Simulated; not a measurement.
# Ce4Mo4Pb2, RPBE +U: a self-consistent calculation at fixed positions

Program: an electronic-structure code (development build), plane waves with its own PAW datasets. The cell is a known structure type with other elements put in, at an estimated volume. It was generated, and needn't be a real material.

## Input

Lengths are in Å, energies in eV and positions fractional. Keys for the starting density, mixing and convergence are left out.

```yaml
crystal:
  lattice:
    - [8.00709318, 0.0, 0.0]
    - [0.0, 8.00709318, 0.0]
    - [0.0, 0.0, 3.91356966]
  atoms:
    - { symbol: Ce, position: [0.1773, 0.6773, 0.5] }
    - { symbol: Ce, position: [0.3227, 0.1773, 0.5] }
    - { symbol: Ce, position: [0.8227, 0.3227, 0.5] }
    - { symbol: Ce, position: [0.6773, 0.8227, 0.5] }
    - { symbol: Mo, position: [0.376, 0.876, 0.0] }
    - { symbol: Mo, position: [0.124, 0.376, 0.0] }
    - { symbol: Mo, position: [0.624, 0.124, 0.0] }
    - { symbol: Mo, position: [0.876, 0.624, 0.0] }
    - { symbol: Pb, position: [0.0, 0.0, 0.0] }
    - { symbol: Pb, position: [0.5, 0.5, 0.0] }
kpoints:
  mp_grid: { grid: [3, 3, 5], shift: [0.5, 0.5, 0.5] }
magnetization:
  spin_polarized: false
scf:
  occupations: { method: fermi_dirac }
hamiltonian:
  pseudopotentials: { kind: paw }
  xc: rpbe
  hubbard:
    projectors: all-electron-ortho-atomic
    sites:
      - { species: Ce, l: f, u: 4.05, j: 0.45 }
      - { species: Mo, l: d, u: 3.45, j: 0.52 }
basis:
  ecutwfc: 420
```

## Result

- Free energy: -70013.7307 eV per cell, -7001.3731 eV per atom (its zero depends on the PAW datasets)
- Energy extrapolated to zero smearing: -70013.4007 eV per cell
- Valence electrons: 132
- k-points at the start of the run: 9
- Spin: not polarised

Electrons near each atom are the smooth valence density's integral over a sphere (radii in Å: Ce 1.40, Mo 1.40, Pb 1.40). The spheres may overlap, only waves up to 11 Å⁻¹ are summed, and the values aren't ionic charges.

| Atom | Electrons |
|---|---|
| Ce 1 | 9.37 |
| Ce 2 | 9.37 |
| Ce 3 | 9.37 |
| Ce 4 | 9.37 |
| Mo 5 | 12.58 |
| Mo 6 | 12.58 |
| Mo 7 | 12.58 |
| Mo 8 | 12.58 |
| Pb 9 | 12.08 |
| Pb 10 | 12.08 |

Eigenvalues of the Hubbard occupation matrices (for one spin):

- Ce 1 4f: 0.03 0.05 0.05 0.06 0.07 0.07 0.09
- Ce 2 4f: 0.03 0.05 0.05 0.06 0.07 0.07 0.09
- Ce 3 4f: 0.03 0.05 0.05 0.06 0.07 0.07 0.09
- Ce 4 4f: 0.03 0.05 0.05 0.06 0.07 0.07 0.09
- Mo 5 4d: 0.39 0.42 0.55 0.60 0.72
- Mo 6 4d: 0.39 0.42 0.55 0.60 0.72
- Mo 7 4d: 0.39 0.42 0.55 0.60 0.72
- Mo 8 4d: 0.39 0.42 0.55 0.60 0.72

Long-wave Fourier components of the smooth valence density, as its integral over the cell times exp(-iG·r), in electrons:

| h k l | d, Å | Re | Im |
|---|---|---|---|
| 1 1 0 | 5.662 | -7.77 | 0.00 |
| 1 -1 0 | 5.662 | -7.77 | 0.00 |
| 0 2 0 | 4.003 | 3.31 | 0.00 |
| 2 0 0 | 4.003 | 3.31 | 0.00 |
| 0 0 1 | 3.914 | 31.6 | 0.00 |
| 1 2 0 | 3.581 | 8.93 | 0.00 |
| 1 -2 0 | 3.581 | -8.93 | 0.00 |
| 2 1 0 | 3.581 | -8.93 | 0.00 |
| 2 -1 0 | 3.581 | 8.93 | 0.00 |
| 1 1 1 | 3.219 | 3.25 | 0.00 |
| 1 1 -1 | 3.219 | 3.25 | 0.00 |
| 1 -1 1 | 3.219 | 3.25 | 0.00 |
| 1 -1 -1 | 3.219 | 3.25 | 0.00 |
| 2 2 0 | 2.831 | 20.3 | 0.00 |

This state isn't known to be the ground state.
